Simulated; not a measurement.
# N8Be4Si3, a composed functional: a self-consistent calculation at fixed positions

Program: an electronic-structure code (development build), plane waves with its own PAW datasets. The cell is a crystal's, with a point defect. It was generated, and needn't be a real material.

## Input

Lengths are in Å, energies in eV and positions fractional. Keys for the starting density, mixing and convergence are left out.

```yaml
crystal:
  lattice:
    - [5.035708, -0.128025, -0.002371]
    - [-0.147832, 5.627663, -0.09567]
    - [-0.002226, -0.077808, 4.662178]
  atoms:
    - { symbol: "N", position: [0.10213, 0.14472, 0.367833] }
    - { symbol: "N", position: [0.911585, 0.879872, 0.860178] }
    - { symbol: "N", position: [0.436254, 0.634255, 0.871587] }
    - { symbol: "N", position: [0.577443, 0.374179, 0.383207] }
    - { symbol: Be, position: [0.103029, 0.623947, 0.009753] }
    - { symbol: Be, position: [0.925481, 0.379781, 0.465962] }
    - { symbol: Be, position: [0.425591, 0.13541, 0.505734] }
    - { symbol: Be, position: [0.572981, 0.879535, 0.000774] }
    - { symbol: "N", position: [0.081104, 0.624603, 0.391981] }
    - { symbol: "N", position: [0.916467, 0.365929, 0.881514] }
    - { symbol: "N", position: [0.421447, 0.127852, 0.887498] }
    - { symbol: "N", position: [0.589123, 0.887882, 0.377112] }
    - { symbol: Si, position: [0.083431, 0.129829, 0.981118] }
    - { symbol: Si, position: [0.92783, 0.850072, 0.508669] }
    - { symbol: Si, position: [0.410735, 0.624412, 0.513175] }
kpoints:
  mp_grid: { grid: [4, 3, 4], shift: [0.0, 0.5, 0.5] }
magnetization:
  spin_polarized: false
scf:
  occupations: { method: fermi_dirac, width: 0.0356 }
  lower_state_search: "off"
hamiltonian:
  pseudopotentials: { kind: paw }
  xc: { exchange: { pbe: 0.68, rpw86: 0.32 }, correlation: lyp }
basis:
  ecutwfc: 420
```

## Result

- Free energy: -5388.5054 eV per cell, -359.2337 eV per atom (its zero depends on the PAW datasets)
- Energy extrapolated to zero smearing: -5388.4938 eV per cell
- Valence electrons: 60
- k-points at the start of the run: 24
- Spin: not polarised

Electrons near each atom are the smooth valence density's integral over a sphere (radii in Å: N 1.02, Be 1.31, Si 1.40). The spheres may overlap, only waves up to 11 Å⁻¹ are summed, and the values aren't ionic charges.

| Atom | Electrons |
|---|---|
| N 1 | 5.17 |
| N 2 | 5.36 |
| N 3 | 5.05 |
| N 4 | 4.90 |
| Be 5 | 2.94 |
| Be 6 | 3.58 |
| Be 7 | 3.65 |
| Be 8 | 3.63 |
| N 9 | 5.48 |
| N 10 | 4.90 |
| N 11 | 4.87 |
| N 12 | 5.19 |
| Si 13 | 5.79 |
| Si 14 | 5.79 |
| Si 15 | 5.59 |

Long-wave Fourier components of the smooth valence density, as its integral over the cell times exp(-iG·r), in electrons:

| h k l | d, Å | Re | Im |
|---|---|---|---|
| 0 1 0 | 5.620 | 1.72 | 1.19 |
| 1 0 0 | 5.031 | 1.46 | -1.19 |
| 0 0 1 | 4.660 | -2.61 | 0.62 |
| 1 -1 0 | 3.848 | 1.49 | 1.93 |
| 1 1 0 | 3.655 | -1.07 | -0.31 |
| 0 1 -1 | 3.648 | 3.00 | -1.69 |
| 0 1 1 | 3.529 | 0.65 | -1.04 |
| 1 0 -1 | 3.423 | 1.48 | -0.19 |
| 1 0 1 | 3.415 | -0.03 | 0.03 |
| 1 -1 1 | 2.999 | -0.20 | 1.63 |
| 1 -1 -1 | 2.937 | 0.34 | 0.26 |
| 1 1 -1 | 2.910 | -0.11 | -3.59 |
| 1 1 1 | 2.844 | -0.38 | -0.82 |
| 0 2 0 | 2.810 | -1.28 | -0.97 |

This state isn't known to be the ground state.
